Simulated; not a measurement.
# CuCrS2, r2SCAN: a self-consistent calculation at fixed positions

Program: an electronic-structure code (development build), plane waves with its own PAW datasets. The cell is strained, with displaced atoms. It was generated, and needn't be a real material.

## Input

Lengths are in Å, energies in eV and positions fractional. Keys for the starting density, mixing and convergence are left out.

```yaml
crystal:
  lattice:
    - [3.515066, -0.072057, 0.016005]
    - [-1.819936, 3.070302, -0.041268]
    - [0.070255, -2.091613, 6.261538]
  atoms:
    - { symbol: Cu, position: [0.156111, 0.275274, 0.457874], spin: 1.0 }
    - { symbol: Cr, position: [0.964721, 0.943818, 0.997186], spin: -3.0 }
    - { symbol: S, position: [0.361272, 0.590694, 0.796452], spin: 0.0 }
    - { symbol: S, position: [0.714022, 0.434232, 0.204618], spin: 0.0 }
kpoints:
  mp_grid: { grid: [6, 6, 3], shift: [0.5, 0.0, 0.5] }
magnetization:
  spin_polarized: true
scf:
  occupations: { method: fermi_dirac, width: 0.0128 }
hamiltonian:
  pseudopotentials: { kind: paw }
  xc: r2scan
basis:
  ecutwfc: 500
```

## Result

- Free energy: -11827.6325 eV per cell, -2956.9081 eV per atom (its zero depends on the PAW datasets)
- Energy extrapolated to zero smearing: -11827.6325 eV per cell
- Valence electrons: 45
- k-points at the start of the run: 54
- Spin: collinear
- Total spin moment of the cell: about -3.0 μB

Electrons near each atom are the smooth valence density's integral over a sphere (radii in Å: Cu 1.40, Cr 1.40, S 1.32). The spheres may overlap, only waves up to 11 Å⁻¹ are summed, and the values aren't ionic charges. The spin moments are the program's own, from other spheres that don't overlap.

| Atom | Electrons | Spin moment, μB |
|---|---|---|
| Cu 1 | 18.50 | 0.00 |
| Cr 2 | 13.66 | -2.45 |
| S 3 | 5.72 | 0.04 |
| S 4 | 5.53 | 0.02 |

Long-wave Fourier components of the smooth valence density, as the integral over the cell of the density times exp(-iG·r), in electrons:

| h k l | d, Å | Re | Im |
|---|---|---|---|
| 0 0 1 | 6.238 | -1.74 | -4.37 |
| 0 0 2 | 3.119 | 17.7 | 7.83 |
| 1 -1 0 | 3.044 | 20.0 | 8.77 |
| 0 1 -1 | 3.003 | 15.9 | 16.3 |
| 1 -1 1 | 2.955 | -3.38 | -12.5 |
| 1 0 0 | 2.948 | 14.8 | -9.44 |
| 0 1 0 | 2.866 | 1.96 | -10.6 |
| 1 0 -1 | 2.848 | -0.31 | 16.5 |
| 0 1 -2 | 2.570 | 3.21 | -8.06 |
| 1 -1 -1 | 2.559 | -0.09 | -8.06 |
| 1 0 1 | 2.514 | 0.44 | 10.1 |
| 1 -1 2 | 2.407 | 9.98 | 12.0 |
| 1 0 -2 | 2.339 | 8.06 | -11.2 |
| 0 1 1 | 2.331 | 3.76 | 15.7 |

This state isn't known to be the ground state.
